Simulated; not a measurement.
# Sb2H2, PBE: a self-consistent calculation at fixed positions

Program: an electronic-structure code (development build), plane waves with its own PAW datasets. The cell is a known structure type with other elements put in, at an estimated volume. It was generated, and needn't be a real material.

## Input

Lengths are in Å, energies in eV and positions fractional. Keys for the starting density, mixing and convergence are left out.

```yaml
crystal:
  lattice:
    - [4.49434, 0.0, 0.0]
    - [-2.24717, 3.892215, 0.0]
    - [0.0, 0.0, 6.336667]
  atoms:
    - { symbol: Sb, position: [0.3333, 0.6667, 0.075] }
    - { symbol: Sb, position: [0.6667, 0.3333, 0.925] }
    - { symbol: H, position: [0.3333, 0.6667, 0.337963] }
    - { symbol: H, position: [0.6667, 0.3333, 0.662037] }
kpoints:
  mp_grid: { grid: [5, 5, 3], shift: [0.0, 0.0, 0.0] }
magnetization:
  spin_polarized: false
scf:
  occupations: { method: fermi_dirac }
  lower_state_search: "off"
hamiltonian:
  pseudopotentials: { kind: paw }
  xc: pbe
basis:
  ecutwfc: 420
```

## Result

- Free energy: -12997.5093 eV per cell, -3249.3773 eV per atom (its zero depends on the PAW datasets)
- Energy extrapolated to zero smearing: -12997.4716 eV per cell
- Valence electrons: 32
- k-points at the start of the run: 24
- Spin: not polarised

Electrons near each atom are the smooth valence density's integral over a sphere (radii in Å: Sb 1.40, H 0.66). The spheres may overlap, only waves up to 11 Å⁻¹ are summed, and the values aren't ionic charges.

| Atom | Electrons |
|---|---|
| Sb 1 | 13.34 |
| Sb 2 | 13.34 |
| H 3 | 0.66 |
| H 4 | 0.66 |

Long-wave Fourier components of the smooth valence density, as its integral over the cell times exp(-iG·r), in electrons:

| h k l | d, Å | Re | Im |
|---|---|---|---|
| 0 0 1 | 6.337 | 22.2 | 0.00 |
| 0 1 0 | 3.892 | -11.4 | 0.00 |
| 1 0 0 | 3.892 | -11.4 | 0.00 |
| 1 -1 0 | 3.892 | -11.4 | 0.00 |
| 0 1 1 | 3.317 | 0.41 | 0.00 |
| 0 1 -1 | 3.317 | -16.8 | 0.00 |
| 1 0 1 | 3.317 | -16.8 | 0.00 |
| 1 0 -1 | 3.317 | 0.41 | 0.00 |
| 1 -1 1 | 3.317 | 0.40 | 0.00 |
| 1 -1 -1 | 3.317 | -16.8 | 0.00 |
| 0 0 2 | 3.168 | 10.6 | 0.00 |
| 0 1 2 | 2.457 | 5.35 | 0.00 |
| 0 1 -2 | 2.457 | -13.6 | 0.00 |
| 1 0 2 | 2.457 | -13.6 | 0.00 |

This state isn't known to be the ground state.
